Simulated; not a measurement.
# Nb2Cu4Fe2S8, r2SCAN: a self-consistent calculation at fixed positions

Program: an electronic-structure code (development build), plane waves with its own PAW datasets. The cell is a known structure type with other elements put in, then strained and with its atoms displaced. It was generated, and needn't be a real material.

## Input

Lengths are in Å, energies in eV and positions fractional. Keys for the starting density, mixing and convergence are left out.

```yaml
crystal:
  lattice:
    - [7.230061, 0.008089, 0.079934]
    - [0.006899, 6.459094, -0.129564]
    - [0.065146, -0.123797, 5.807935]
  atoms:
    - { symbol: Nb, position: [0.006216, 0.679895, 0.494941] }
    - { symbol: Nb, position: [0.501669, 0.342601, 0.01346] }
    - { symbol: Cu, position: [0.252844, 0.178653, 0.483849] }
    - { symbol: Cu, position: [0.247815, 0.827314, 0.012954] }
    - { symbol: Cu, position: [0.744702, 0.173746, 0.495901] }
    - { symbol: Cu, position: [0.758766, 0.837248, 0.995849] }
    - { symbol: Fe, position: [0.99603, 0.329286, 0.009922] }
    - { symbol: Fe, position: [0.503693, 0.683248, 0.485464] }
    - { symbol: S, position: [0.231029, 0.161064, 0.119809] }
    - { symbol: S, position: [0.274302, 0.823429, 0.613459] }
    - { symbol: S, position: [0.774054, 0.155585, 0.126878] }
    - { symbol: S, position: [0.730082, 0.833566, 0.635002] }
    - { symbol: S, position: [0.012964, 0.303529, 0.628087] }
    - { symbol: S, position: [0.502291, 0.674803, 0.148268] }
    - { symbol: S, position: [0.003396, 0.633951, 0.131346] }
    - { symbol: S, position: [0.502096, 0.365071, 0.608855] }
kpoints:
  mp_grid: { grid: [3, 3, 3], shift: [0.5, 0.0, 0.5] }
magnetization:
  spin_polarized: false
scf:
  occupations: { method: cold, width: 0.0684 }
  lower_state_search: "off"
hamiltonian:
  pseudopotentials: { kind: paw }
  xc: r2scan
basis:
  ecutwfc: 500
```

## Result

- Free energy: -51874.9974 eV per cell, -3242.1873 eV per atom (its zero depends on the PAW datasets)
- Energy extrapolated to zero smearing: -51874.9971 eV per cell
- Valence electrons: 182
- k-points at the start of the run: 14
- Spin: not polarised

Electrons near each atom are the smooth valence density's integral over a sphere (radii in Å: Nb 1.40, Cu 1.40, Fe 1.40, S 1.32). The spheres may overlap, only waves up to 11 Å⁻¹ are summed, and the values aren't ionic charges.

| Atom | Electrons |
|---|---|
| Nb 1 | 11.73 |
| Nb 2 | 11.53 |
| Cu 3 | 19.11 |
| Cu 4 | 18.83 |
| Cu 5 | 18.96 |
| Cu 6 | 19.00 |
| Fe 7 | 16.51 |
| Fe 8 | 16.89 |
| S 9 | 5.80 |
| S 10 | 5.85 |
| S 11 | 5.83 |
| S 12 | 5.81 |
| S 13 | 5.70 |
| S 14 | 5.98 |
| S 15 | 5.95 |
| S 16 | 5.66 |

Long-wave Fourier components of the smooth valence density, as its integral over the cell times exp(-iG·r), in electrons:

| h k l | d, Å | Re | Im |
|---|---|---|---|
| 1 0 0 | 7.229 | 0.27 | -0.04 |
| 0 1 0 | 6.455 | 9.28 | 0.48 |
| 0 0 1 | 5.803 | -0.91 | -7.49 |
| 1 1 0 | 4.822 | 1.53 | -8.00 |
| 1 -1 0 | 4.808 | 0.55 | 11.3 |
| 1 0 1 | 4.575 | 9.49 | 0.82 |
| 1 0 -1 | 4.477 | 15.7 | 0.88 |
| 0 1 -1 | 4.407 | 1.02 | 16.8 |
| 0 1 1 | 4.229 | -0.92 | 18.1 |
| 1 -1 1 | 3.788 | -4.60 | 0.93 |
| 1 1 -1 | 3.738 | -0.29 | 1.18 |
| 1 1 1 | 3.680 | -4.82 | -0.34 |
| 1 -1 -1 | 3.622 | -2.96 | -1.05 |
| 2 0 0 | 3.614 | -20.9 | -0.45 |

This state isn't known to be the ground state.
